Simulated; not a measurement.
# Cu2F4, PBE +U: a self-consistent calculation at fixed positions

Program: an electronic-structure code (development build), plane waves with its own PAW datasets. The cell is strained, with displaced atoms. It was generated, and needn't be a real material.

## Input

Lengths are in Å, energies in eV and positions fractional. Keys for the starting density, mixing and convergence are left out.

```yaml
crystal:
  lattice:
    - [3.44637, -0.015095, -0.014185]
    - [-0.020843, 4.679821, 0.047717]
    - [0.541228, 0.045488, 4.735093]
  atoms:
    - { symbol: Cu, position: [0.988369, 0.002034, 0.002876] }
    - { symbol: Cu, position: [0.474504, 0.52673, 0.509823] }
    - { symbol: F, position: [0.945907, 0.313284, 0.278482] }
    - { symbol: F, position: [0.553752, 0.800071, 0.191531] }
    - { symbol: F, position: [0.046731, 0.720183, 0.709073] }
    - { symbol: F, position: [0.476783, 0.212228, 0.787206] }
  symmetry: { detect: false, time_reversal: true }
kpoints:
  mp_grid: { grid: [5, 4, 4], shift: [0.0, 0.0, 0.5] }
magnetization:
  spin_polarized: true
scf:
  occupations: { method: fermi_dirac, width: 0.0404 }
  lower_state_search: "off"
hamiltonian:
  pseudopotentials: { kind: paw }
  xc: pbe
  hubbard:
    projectors: all-electron-ortho-atomic
    sites: [{ species: Cu, l: d, u_eff: 3.08 }]
basis:
  ecutwfc: 420
```

## Result

- Free energy: -16480.6398 eV per cell, -2746.7733 eV per atom (its zero depends on the PAW datasets)
- Energy extrapolated to zero smearing: -16480.6398 eV per cell
- Valence electrons: 66
- k-points at the start of the run: 40
- Spin: collinear
- Total spin moment of the cell: about 0.0 μB

Electrons near each atom are the smooth valence density's integral over a sphere (radii in Å: Cu 1.40, F 0.96). The spheres may overlap, only waves up to 11 Å⁻¹ are summed, and the values aren't ionic charges. The spin moments are the program's own, from other spheres that don't overlap.

| Atom | Electrons | Spin moment, μB |
|---|---|---|
| Cu 1 | 18.53 | -0.72 |
| Cu 2 | 18.46 | 0.72 |
| F 3 | 6.66 | -0.01 |
| F 4 | 6.71 | -0.01 |
| F 5 | 6.70 | 0.01 |
| F 6 | 6.68 | 0.02 |

Long-wave Fourier components of the smooth valence density, as its integral over the cell times exp(-iG·r), in electrons:

| h k l | d, Å | Re | Im |
|---|---|---|---|
| 0 0 1 | 4.737 | 1.05 | 0.85 |
| 0 1 0 | 4.679 | 0.04 | 2.76 |
| 1 0 0 | 3.425 | -0.03 | 0.04 |
| 0 1 1 | 3.363 | 31.0 | -2.88 |
| 0 1 -1 | 3.296 | 31.4 | -2.12 |
| 1 0 1 | 2.933 | 28.7 | 2.25 |
| 1 -1 0 | 2.779 | 20.7 | 4.92 |
| 1 1 0 | 2.749 | 22.7 | 1.40 |
| 1 0 -1 | 2.642 | 16.4 | 5.16 |
| 1 1 1 | 2.488 | -18.9 | 2.53 |
| 1 -1 1 | 2.481 | 18.3 | -1.01 |
| 0 0 2 | 2.368 | 9.41 | -3.75 |
| 0 2 0 | 2.340 | 9.30 | -2.29 |
| 1 -1 -1 | 2.320 | -14.1 | -2.96 |

This state isn't known to be the ground state.
